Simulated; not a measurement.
# F6FeNb, r2SCAN: a self-consistent calculation at fixed positions

Program: an electronic-structure code (development build), plane waves with its own PAW datasets. The cell matches entry 1000244 of the Crystallography Open Database, at 0.980 times its volume per atom.

## Input

Lengths are in Å, energies in eV and positions fractional. Keys for the starting density, mixing and convergence are left out.

```yaml
crystal:
  lattice:
    - [2.67923822, 1.5468575, 4.68400297]
    - [-2.67923822, 1.5468575, 4.68400297]
    - [0.0, -3.09371501, 4.68400297]
  atoms:
    - { symbol: F, position: [0.3557, 0.1713, 0.7379] }
    - { symbol: F, position: [0.7379, 0.3557, 0.1713] }
    - { symbol: F, position: [0.1713, 0.7379, 0.3557] }
    - { symbol: F, position: [0.6443, 0.8287, 0.2621] }
    - { symbol: F, position: [0.2621, 0.6443, 0.8287] }
    - { symbol: F, position: [0.8287, 0.2621, 0.6443] }
    - { symbol: Fe, position: [0.0, 0.0, 0.0] }
    - { symbol: Nb, position: [0.5, 0.5, 0.5] }
kpoints:
  mp_grid: { grid: [4, 4, 4], shift: [0.0, 0.0, 0.0] }
magnetization:
  spin_polarized: true
scf:
  occupations: { method: gaussian, width: 0.0154 }
hamiltonian:
  pseudopotentials: { kind: paw }
  xc: r2scan
basis:
  ecutwfc: 500
```

## Result

- Free energy: -13913.4606 eV per cell, -1739.1826 eV per atom (its zero depends on the PAW datasets)
- Energy extrapolated to zero smearing: -13913.4606 eV per cell
- Valence electrons: 71
- k-points at the start of the run: 36 (the crystal's symmetry wasn't imposed)
- Spin: collinear
- Total spin moment of the cell: about 3.0 μB

Electrons near each atom are the smooth valence density's integral over a sphere (radii in Å: F 0.96, Fe 1.40, Nb 1.40). The spheres may overlap, only waves up to 11 Å⁻¹ are summed, and the values aren't ionic charges. The spin moments are the program's own, from other spheres that don't overlap.

| Atom | Electrons | Spin moment, μB |
|---|---|---|
| F 1 | 6.80 | 0.02 |
| F 2 | 6.81 | 0.01 |
| F 3 | 6.81 | 0.02 |
| F 4 | 6.80 | 0.02 |
| F 5 | 6.81 | 0.01 |
| F 6 | 6.81 | 0.02 |
| Fe 7 | 15.17 | 3.37 |
| Nb 8 | 12.49 | -0.37 |

Long-wave Fourier components of the smooth valence density, as its integral over the cell times exp(-iG·r), in electrons:

| h k l | d, Å | Re | Im |
|---|---|---|---|
| 1 1 1 | 4.684 | 0.55 | 0.00 |
| 0 1 0 | 4.407 | 1.49 | 0.00 |
| 1 0 0 | 4.407 | 1.45 | 0.00 |
| 0 0 1 | 4.407 | 1.51 | 0.00 |
| 0 1 1 | 3.872 | 29.2 | 0.00 |
| 1 0 1 | 3.872 | 29.2 | 0.00 |
| 1 1 0 | 3.872 | 29.2 | 0.00 |
| 1 2 1 | 2.801 | 10.3 | 0.00 |
| 2 1 1 | 2.801 | 10.3 | 0.00 |
| 1 1 2 | 2.801 | 10.3 | 0.00 |
| 1 -1 0 | 2.679 | 3.59 | 0.00 |
| 0 1 -1 | 2.679 | 3.53 | 0.00 |
| 1 0 -1 | 2.679 | 3.63 | 0.00 |
| 1 2 2 | 2.404 | 5.84 | 0.00 |

This state isn't known to be the ground state.
